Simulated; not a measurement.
# Hf2Be2Na2, r2SCAN: a self-consistent calculation at fixed positions

Program: an electronic-structure code (development build), plane waves with its own PAW datasets. The cell is a known structure type with other elements put in, at an estimated volume. It was generated, and needn't be a real material.

## Input

Lengths are in Å, energies in eV and positions fractional. Keys for the starting density, mixing and convergence are left out.

```yaml
crystal:
  lattice:
    - [3.90196, 0.0, 0.0]
    - [-1.95098, 3.379197, 0.0]
    - [0.0, 0.0, 8.775643]
  atoms:
    - { symbol: Hf, position: [0.3333, 0.6667, 0.25] }
    - { symbol: Hf, position: [0.6666, 0.3333, 0.75] }
    - { symbol: Be, position: [0.3333, 0.6667, 0.75] }
    - { symbol: Be, position: [0.6666, 0.3333, 0.25] }
    - { symbol: Na, position: [0.0, 0.0, 0.0] }
    - { symbol: Na, position: [0.0, 0.0, 0.5] }
kpoints:
  mp_grid: { grid: [5, 5, 2], shift: [0.0, 0.0, 0.0] }
magnetization:
  spin_polarized: false
scf:
  occupations: { method: fermi_dirac }
  lower_state_search: "off"
hamiltonian:
  pseudopotentials: { kind: paw }
  xc: r2scan
basis:
  ecutwfc: 500
```

## Result

- Free energy: -34622.4980 eV per cell, -5770.4163 eV per atom (its zero depends on the PAW datasets)
- Energy extrapolated to zero smearing: -34622.4406 eV per cell
- Valence electrons: 74
- k-points at the start of the run: 18
- Spin: not polarised

Electrons near each atom are the smooth valence density's integral over a sphere (radii in Å: Hf 1.40, Be 1.31, Na 1.40). The spheres may overlap, only waves up to 11 Å⁻¹ are summed, and the values aren't ionic charges.

| Atom | Electrons |
|---|---|
| Hf 1 | 24.06 |
| Hf 2 | 24.06 |
| Be 3 | 2.42 |
| Be 4 | 2.42 |
| Na 5 | 8.43 |
| Na 6 | 8.43 |

Long-wave Fourier components of the smooth valence density, as its integral over the cell times exp(-iG·r), in electrons:

| h k l | d, Å | Re | Im |
|---|---|---|---|
| 0 0 2 | 4.388 | -29.7 | 0.00 |
| 0 1 0 | 3.379 | -5.39 | 0.00 |
| 1 0 0 | 3.379 | -5.40 | -0.01 |
| 1 -1 0 | 3.379 | -5.40 | -0.01 |
| 0 1 1 | 3.154 | 29.5 | 0.00 |
| 0 1 -1 | 3.154 | -29.5 | 0.00 |
| 1 0 1 | 3.154 | -29.5 | -0.01 |
| 1 0 -1 | 3.154 | 29.5 | 0.01 |
| 1 -1 1 | 3.154 | 29.5 | 0.01 |
| 1 -1 -1 | 3.154 | -29.5 | -0.01 |
| 0 1 2 | 2.677 | 29.0 | 0.00 |
| 0 1 -2 | 2.677 | 29.0 | 0.00 |
| 1 0 2 | 2.677 | 29.1 | 0.01 |
| 1 0 -2 | 2.677 | 29.1 | 0.01 |

This state isn't known to be the ground state.
